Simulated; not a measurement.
# As2Pd2S6, LDA: a self-consistent calculation at fixed positions

Program: an electronic-structure code (development build), plane waves with its own PAW datasets. The cell is a known structure type with other elements put in, at an estimated volume. It was generated, and needn't be a real material.

## Input

Lengths are in Å, energies in eV and positions fractional. Keys for the starting density, mixing and convergence are left out.

```yaml
crystal:
  lattice:
    - [6.0403952, 0.0, 0.0]
    - [3.0201981, -5.23215928, 0.0]
    - [2.03843482, 0.0, -6.58514079]
  atoms:
    - { symbol: As, position: [0.0571, 0.0, 0.8292] }
    - { symbol: As, position: [0.9429, 0.0, 0.1708] }
    - { symbol: Pd, position: [0.3328, 0.3344, 0.0] }
    - { symbol: Pd, position: [0.6672, 0.6656, 0.0] }
    - { symbol: S, position: [0.7508, 0.0, 0.7526] }
    - { symbol: S, position: [0.2492, 0.0, 0.2474] }
    - { symbol: S, position: [0.414, 0.6682, 0.7521] }
    - { symbol: S, position: [0.9178, 0.6682, 0.2479] }
    - { symbol: S, position: [0.586, 0.3318, 0.2479] }
    - { symbol: S, position: [0.0822, 0.3318, 0.7521] }
kpoints:
  mp_grid: { grid: [4, 4, 3], shift: [0.0, 0.5, 0.5] }
magnetization:
  spin_polarized: false
scf:
  occupations: { method: fermi_dirac }
  lower_state_search: "off"
hamiltonian:
  pseudopotentials: { kind: paw }
  xc: lda
basis:
  ecutwfc: 420
```

## Result

- Free energy: -28452.7226 eV per cell, -2845.2723 eV per atom (its zero depends on the PAW datasets)
- Energy extrapolated to zero smearing: -28452.6256 eV per cell
- Valence electrons: 102
- k-points at the start of the run: 16
- Spin: not polarised

Electrons near each atom are the smooth valence density's integral over a sphere (radii in Å: As 1.40, Pd 1.40, S 1.32). The spheres may overlap, only waves up to 11 Å⁻¹ are summed, and the values aren't ionic charges.

| Atom | Electrons |
|---|---|
| As 1 | 15.11 |
| As 2 | 15.11 |
| Pd 3 | 17.16 |
| Pd 4 | 17.16 |
| S 5 | 5.38 |
| S 6 | 5.38 |
| S 7 | 5.38 |
| S 8 | 5.38 |
| S 9 | 5.38 |
| S 10 | 5.38 |

Long-wave Fourier components of the smooth valence density, as its integral over the cell times exp(-iG·r), in electrons:

| h k l | d, Å | Re | Im |
|---|---|---|---|
| 0 0 1 | 6.585 | 45.8 | 0.00 |
| 0 1 0 | 5.232 | 10.1 | 0.00 |
| 1 1 0 | 5.053 | 8.67 | 0.00 |
| 1 0 0 | 5.053 | 8.67 | 0.00 |
| 1 1 1 | 4.629 | 3.96 | 0.00 |
| 1 0 1 | 4.629 | 3.96 | 0.00 |
| 0 1 1 | 4.096 | -2.94 | 0.00 |
| 0 1 -1 | 4.096 | -2.94 | 0.00 |
| 1 1 -1 | 3.585 | -9.98 | 0.00 |
| 1 0 -1 | 3.585 | -9.98 | 0.00 |
| 0 0 2 | 3.293 | -4.12 | 0.00 |
| 1 1 2 | 3.158 | -16.5 | 0.00 |
| 1 0 2 | 3.158 | -16.5 | 0.00 |
| 2 1 1 | 2.987 | 41.8 | 0.00 |

This state isn't known to be the ground state.
